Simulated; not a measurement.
# Se4Ir2, PBE: a self-consistent calculation at fixed positions

Program: an electronic-structure code (development build), plane waves with its own PAW datasets. The cell is a known structure type with other elements put in, then strained and with its atoms displaced. It was generated, and needn't be a real material.

## Input

Lengths are in Å, energies in eV and positions fractional. Keys for the starting density, mixing and convergence are left out.

```yaml
crystal:
  lattice:
    - [3.86519, -0.001242, 0.005426]
    - [-0.001242, 3.87375, 0.002893]
    - [0.011087, 0.005912, 7.913062]
  atoms:
    - { symbol: Se, position: [0.062201, 0.054592, 0.020667] }
    - { symbol: Se, position: [0.544949, 0.507433, 0.012815] }
    - { symbol: Se, position: [0.444985, 0.105287, 0.600729] }
    - { symbol: Se, position: [0.993151, 0.546973, 0.40847] }
    - { symbol: Ir, position: [0.505356, 0.043654, 0.277392] }
    - { symbol: Ir, position: [0.045194, 0.43551, 0.724742] }
kpoints:
  mp_grid: { grid: [5, 5, 3], shift: [0.0, 0.0, 0.5] }
magnetization:
  spin_polarized: false
scf:
  occupations: { method: fermi_dirac, width: 0.022 }
  lower_state_search: "off"
hamiltonian:
  pseudopotentials: { kind: paw }
  xc: pbe
total_charge: -1
basis:
  ecutwfc: 420
```

## Result

- Free energy: -45729.4589 eV per cell, -7621.5765 eV per atom (its zero depends on the PAW datasets)
- Energy extrapolated to zero smearing: -45729.4550 eV per cell
- Valence electrons: 99
- k-points at the start of the run: 38
- Spin: not polarised

Electrons near each atom are the smooth valence density's integral over a sphere (radii in Å: Se 1.40, Ir 1.40). The spheres may overlap, only waves up to 11 Å⁻¹ are summed, and the values aren't ionic charges.

| Atom | Electrons |
|---|---|
| Se 1 | 15.12 |
| Se 2 | 15.07 |
| Se 3 | 15.32 |
| Se 4 | 15.00 |
| Ir 5 | 15.82 |
| Ir 6 | 16.04 |

Long-wave Fourier components of the smooth valence density, as its integral over the cell times exp(-iG·r), in electrons:

| h k l | d, Å | Re | Im |
|---|---|---|---|
| 0 0 1 | 7.913 | -0.06 | -2.40 |
| 0 0 2 | 3.957 | 9.89 | -5.43 |
| 0 1 0 | 3.874 | -2.22 | -15.7 |
| 1 0 0 | 3.865 | -0.21 | -7.96 |
| 0 1 1 | 3.481 | 8.11 | -8.99 |
| 0 1 -1 | 3.477 | -6.06 | 10.6 |
| 1 0 1 | 3.477 | 4.65 | 10.4 |
| 1 0 -1 | 3.469 | -7.04 | -6.33 |
| 0 1 2 | 2.770 | -12.5 | -9.53 |
| 1 0 2 | 2.769 | -4.13 | 12.2 |
| 0 1 -2 | 2.766 | 7.10 | 14.2 |
| 1 0 -2 | 2.761 | 6.16 | -11.4 |
| 1 -1 0 | 2.737 | -10.6 | -11.1 |
| 1 1 0 | 2.735 | -19.8 | -2.83 |

This state isn't known to be the ground state.
